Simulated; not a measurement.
# TlHg, a composed functional: a self-consistent calculation at fixed positions

Program: an electronic-structure code (development build), plane waves with its own PAW datasets. The cell is disordered. It was generated, and needn't be a real material.

## Input

Lengths are in Å, energies in eV and positions fractional. Keys for the starting density, mixing and convergence are left out.

```yaml
crystal:
  lattice:
    - [4.165641, 0.420279, -0.733735]
    - [-0.022956, 3.703742, -0.315965]
    - [-0.360784, -0.485909, 3.818485]
  atoms:
    - { symbol: Tl, position: [0.519504, 0.810693, 0.319804] }
    - { symbol: Hg, position: [0.975621, 0.304705, 0.914085] }
kpoints:
  mp_grid: { grid: [5, 5, 5], shift: [0.0, 0.0, 0.0] }
magnetization:
  spin_polarized: false
scf:
  occupations: { method: tetrahedron }
  lower_state_search: "off"
hamiltonian:
  pseudopotentials: { kind: paw }
  xc: { exchange: r2scan, correlation: pbe }
basis:
  ecutwfc: 500
```

## Result

- Free energy: -25282.6493 eV per cell, -12641.3246 eV per atom (its zero depends on the PAW datasets)
- Valence electrons: 33
- k-points at the start of the run: 63
- Spin: not polarised

Electrons near each atom are the smooth valence density's integral over a sphere (radii in Å: Tl 1.40, Hg 1.40). The spheres may overlap, only waves up to 11 Å⁻¹ are summed, and the values aren't ionic charges.

| Atom | Electrons |
|---|---|
| Tl 1 | 11.25 |
| Hg 2 | 18.57 |

Long-wave Fourier components of the smooth valence density, as its integral over the cell times exp(-iG·r), in electrons:

| h k l | d, Å | Re | Im |
|---|---|---|---|
| 1 0 0 | 4.082 | 6.21 | 3.43 |
| 0 0 1 | 3.652 | 8.84 | -0.10 |
| 0 1 0 | 3.630 | -1.77 | -5.86 |
| 1 0 -1 | 3.159 | 14.4 | -11.9 |
| 0 1 -1 | 2.856 | -15.8 | -7.99 |
| 1 1 0 | 2.787 | -5.29 | -17.1 |
| 1 1 -1 | 2.666 | -1.46 | -8.78 |
| 1 -1 0 | 2.644 | -6.83 | 15.5 |
| 1 0 1 | 2.427 | 10.6 | 10.9 |
| 0 1 1 | 2.363 | 5.38 | -13.4 |
| 1 -1 -1 | 2.174 | -3.05 | 5.93 |
| 1 -1 1 | 2.110 | -3.09 | 3.53 |
| 2 0 0 | 2.041 | 11.5 | 1.45 |
| 2 0 -1 | 2.018 | 6.93 | 2.03 |

This state isn't known to be the ground state.
